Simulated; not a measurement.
# Pt2Ti2O6, PBE +U: a self-consistent calculation at fixed positions

Program: an electronic-structure code (development build), plane waves with its own PAW datasets. The cell is a known structure type with other elements put in, then strained and with its atoms displaced. It was generated, and needn't be a real material.

## Input

Lengths are in Å, energies in eV and positions fractional. Keys for the starting density, mixing and convergence are left out.

```yaml
crystal:
  lattice:
    - [2.394041, -1.656228, -4.301597]
    - [0.012169, 2.906866, -4.298658]
    - [3.155294, 1.649915, 4.281363]
  atoms:
    - { symbol: Pt, position: [0.359676, 0.340456, 0.064585] }
    - { symbol: Pt, position: [0.669289, 0.640915, 0.949787] }
    - { symbol: Ti, position: [0.153015, 0.143405, 0.436989], spin: 1.0 }
    - { symbol: Ti, position: [0.871832, 0.857348, 0.598855], spin: 1.0 }
    - { symbol: O, position: [0.544144, 0.957668, 0.746475] }
    - { symbol: O, position: [0.246439, 0.559842, 0.763393] }
    - { symbol: O, position: [0.929706, 0.257095, 0.728638] }
    - { symbol: O, position: [0.446691, 0.059527, 0.257887] }
    - { symbol: O, position: [0.754434, 0.430539, 0.250929] }
    - { symbol: O, position: [0.061809, 0.756676, 0.246136] }
kpoints:
  mp_grid: { grid: [4, 4, 4], shift: [0.5, 0.0, 0.0] }
magnetization:
  spin_polarized: true
scf:
  occupations: { method: fermi_dirac }
hamiltonian:
  pseudopotentials: { kind: paw }
  xc: pbe
  hubbard:
    projectors: all-electron-ortho-atomic
    sites: [{ species: Ti, l: d, u_eff: 6.86 }]
    double_counting: amf
basis:
  ecutwfc: 420
```

## Result

- Free energy: -33450.7936 eV per cell, -3345.0794 eV per atom (its zero depends on the PAW datasets)
- Energy extrapolated to zero smearing: -33450.7306 eV per cell
- Valence electrons: 96
- k-points at the start of the run: 32
- Spin: collinear
- Total spin moment of the cell: about 0.2 μB

Electrons near each atom are the smooth valence density's integral over a sphere (radii in Å: Pt 1.40, Ti 1.40, O 0.95). The spheres may overlap, only waves up to 11 Å⁻¹ are summed, and the values aren't ionic charges. The spin moments are the program's own, from other spheres that don't overlap.

| Atom | Electrons | Spin moment, μB |
|---|---|---|
| Pt 1 | 17.35 | -0.11 |
| Pt 2 | 17.21 | -0.25 |
| Ti 3 | 11.62 | 0.48 |
| Ti 4 | 11.61 | 0.05 |
| O 5 | 5.75 | -0.05 |
| O 6 | 5.73 | 0.02 |
| O 7 | 5.75 | 0.01 |
| O 8 | 5.76 | 0.01 |
| O 9 | 5.72 | -0.04 |
| O 10 | 5.73 | -0.02 |

Long-wave Fourier components of the smooth valence density, as its integral over the cell times exp(-iG·r), in electrons:

| h k l | d, Å | Re | Im |
|---|---|---|---|
| 0 0 1 | 4.683 | 9.62 | 0.67 |
| 1 1 -1 | 4.295 | -5.50 | 1.73 |
| 1 0 0 | 4.260 | -3.97 | 0.58 |
| 0 1 0 | 4.258 | -4.40 | -1.70 |
| 1 1 0 | 3.792 | -14.4 | 0.94 |
| 1 0 -1 | 3.775 | -12.1 | -0.33 |
| 0 1 -1 | 3.771 | -12.9 | 0.25 |
| 1 1 -2 | 2.773 | -26.8 | -2.71 |
| 1 0 1 | 2.761 | -26.2 | 3.73 |
| 0 1 1 | 2.761 | -27.4 | 1.81 |
| 2 1 -1 | 2.597 | 20.5 | -1.83 |
| 1 2 -1 | 2.595 | 20.4 | 1.65 |
| 1 -1 0 | 2.574 | 18.1 | -4.35 |
| 1 1 1 | 2.383 | -3.07 | 1.05 |

This state isn't known to be the ground state.
